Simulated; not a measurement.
# Cu6Tm3Ge6, PBE: a self-consistent calculation at fixed positions

Program: an electronic-structure code (development build), plane waves with its own PAW datasets. The cell is a slab in vacuum. It was generated, and needn't be a real material.

## Input

Lengths are in Å, energies in eV and positions fractional. Keys for the starting density, mixing and convergence are left out.

```yaml
crystal:
  lattice:
    - [5.877162, 0.0, 0.0]
    - [1.302839, -3.758977, 0.0]
    - [0.0, 0.0, 23.32585]
  atoms:
    - { symbol: Cu, position: [0.293603, 0.341033, 0.041592] }
    - { symbol: Cu, position: [0.56689, 0.246368, 0.197209] }
    - { symbol: Cu, position: [0.82806, 0.104977, 0.365228] }
    - { symbol: Cu, position: [0.882642, 0.59009, 0.080804] }
    - { symbol: Cu, position: [0.165549, 0.409792, 0.238278] }
    - { symbol: Cu, position: [0.458122, 0.30853, 0.404276] }
    - { symbol: Tm, position: [0.251815, 0.867226, 0.142855] }
    - { symbol: Tm, position: [0.518213, 0.772458, 0.303033] }
    - { symbol: Tm, position: [0.809717, 0.664469, 0.466238] }
    - { symbol: Ge, position: [0.693818, 0.174833, 0.101995] }
    - { symbol: Ge, position: [0.95298, 0.038194, 0.259365] }
    - { symbol: Ge, position: [0.236745, 0.923492, 0.420394] }
    - { symbol: Ge, position: [0.529238, 0.738708, 0.020666] }
    - { symbol: Ge, position: [0.83966, 0.620442, 0.178622] }
    - { symbol: Ge, position: [0.096494, 0.439498, 0.34514] }
kpoints:
  mp_grid: { grid: [3, 5, 1], shift: [0.0, 0.5, 0.0] }
magnetization:
  spin_polarized: false
scf:
  occupations: { method: fermi_dirac }
  lower_state_search: "off"
hamiltonian:
  pseudopotentials: { kind: paw }
  xc: pbe
basis:
  ecutwfc: 420
```

## Result

- Free energy: -104255.7373 eV per cell, -6950.3825 eV per atom (its zero depends on the PAW datasets)
- Energy extrapolated to zero smearing: -104255.1249 eV per cell
- Valence electrons: 267
- k-points at the start of the run: 8
- Spin: not polarised

Electrons near each atom are the smooth valence density's integral over a sphere (radii in Å: Cu 1.40, Tm 1.40, Ge 1.40). The spheres may overlap, only waves up to 11 Å⁻¹ are summed, and the values aren't ionic charges.

| Atom | Electrons |
|---|---|
| Cu 1 | 18.51 |
| Cu 2 | 18.84 |
| Cu 3 | 18.80 |
| Cu 4 | 18.95 |
| Cu 5 | 18.99 |
| Cu 6 | 18.85 |
| Tm 7 | 20.86 |
| Tm 8 | 20.82 |
| Tm 9 | 20.80 |
| Ge 10 | 13.17 |
| Ge 11 | 13.12 |
| Ge 12 | 13.03 |
| Ge 13 | 12.81 |
| Ge 14 | 13.22 |
| Ge 15 | 13.11 |

Long-wave Fourier components of the smooth valence density, as the integral over the cell of the density times exp(-iG·r), in electrons:

| h k l | d, Å | Re | Im |
|---|---|---|---|
| 0 0 1 | 23.326 | 8.85 | -175 |
| 0 0 2 | 11.663 | -7.51 | -3.53 |
| 0 0 3 | 7.775 | 4.26 | -59.2 |
| 0 0 4 | 5.832 | -12.7 | 2.42 |
| 1 0 0 | 5.553 | -7.29 | 7.07 |
| 1 0 1 | 5.402 | -8.93 | -12.3 |
| 1 0 -1 | 5.402 | -10.7 | -11.7 |
| 1 0 2 | 5.014 | -9.61 | 5.08 |
| 1 0 -2 | 5.014 | -9.67 | 11.1 |
| 0 0 5 | 4.665 | 16.3 | -29.5 |
| 1 0 3 | 4.519 | -6.01 | -8.55 |
| 1 0 -3 | 4.519 | -22.1 | -18.8 |
| 1 0 4 | 4.021 | -1.59 | -7.46 |
| 1 0 -4 | 4.021 | -4.38 | -0.60 |

This state isn't known to be the ground state. Spin polarisation was switched off, and a magnetic state may lie much lower.
